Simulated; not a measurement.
# S2Pr2, r2SCAN: a self-consistent calculation at fixed positions

Program: an electronic-structure code (development build), plane waves with its own PAW datasets. The cell is a known structure type with other elements put in, at an estimated volume. It was generated, and needn't be a real material.

## Input

Lengths are in Å, energies in eV and positions fractional. Keys for the starting density, mixing and convergence are left out.

```yaml
crystal:
  lattice:
    - [2.941709, 2.941709, 5.883418]
    - [-2.941709, 2.941709, 0.0]
    - [2.941709, 2.941709, 0.0]
  atoms:
    - { symbol: S, position: [0.0, 0.5, 0.5] }
    - { symbol: S, position: [0.5, 0.0, 0.5] }
    - { symbol: Pr, position: [0.0, 0.0, 0.0], spin: 2.0 }
    - { symbol: Pr, position: [0.5, 0.5, 0.0], spin: 2.0 }
kpoints:
  mp_grid: { grid: [3, 4, 5], shift: [0.5, 0.5, 0.5] }
magnetization:
  spin_polarized: true
scf:
  occupations: { method: fermi_dirac }
hamiltonian:
  pseudopotentials: { kind: paw }
  xc: r2scan
basis:
  ecutwfc: 500
```

## Result

- Free energy: -15718.9766 eV per cell, -3929.7441 eV per atom (its zero depends on the PAW datasets)
- Energy extrapolated to zero smearing: -15718.8700 eV per cell
- Valence electrons: 38
- k-points at the start of the run: 30 (the crystal's symmetry wasn't imposed)
- Spin: collinear
- Total spin moment of the cell: about 5.2 μB

Electrons near each atom are the smooth valence density's integral over a sphere (radii in Å: S 1.32, Pr 1.40). The spheres may overlap, only waves up to 11 Å⁻¹ are summed, and the values aren't ionic charges. The spin moments are the program's own, from other spheres that don't overlap.

| Atom | Electrons | Spin moment, μB |
|---|---|---|
| S 1 | 5.45 | -0.03 |
| S 2 | 5.45 | -0.03 |
| Pr 3 | 10.47 | 2.40 |
| Pr 4 | 10.47 | 2.40 |

Long-wave Fourier components of the smooth valence density, as its integral over the cell times exp(-iG·r), in electrons:

| h k l | d, Å | Re | Im |
|---|---|---|---|
| 0 0 1 | 3.397 | 6.81 | 0.00 |
| 1 1 0 | 3.397 | 6.80 | 0.00 |
| 1 -1 0 | 3.397 | 6.81 | 0.00 |
| 2 0 1 | 3.397 | 6.79 | 0.00 |
| 1 1 1 | 2.942 | 16.3 | 0.00 |
| 1 -1 1 | 2.942 | 16.3 | 0.00 |
| 2 0 0 | 2.942 | 16.3 | 0.00 |
| 0 2 0 | 2.080 | 7.53 | 0.00 |
| 1 1 -1 | 2.080 | 7.53 | 0.00 |
| 1 -1 -1 | 2.080 | 7.53 | 0.00 |
| 2 0 2 | 2.080 | 7.51 | 0.00 |
| 3 1 1 | 2.080 | 7.51 | 0.00 |
| 3 -1 1 | 2.080 | 7.50 | 0.00 |
| 0 2 1 | 1.774 | 2.69 | 0.00 |

This state isn't known to be the ground state. An open f shell has many self-consistent states, and a run often ends in a higher one.
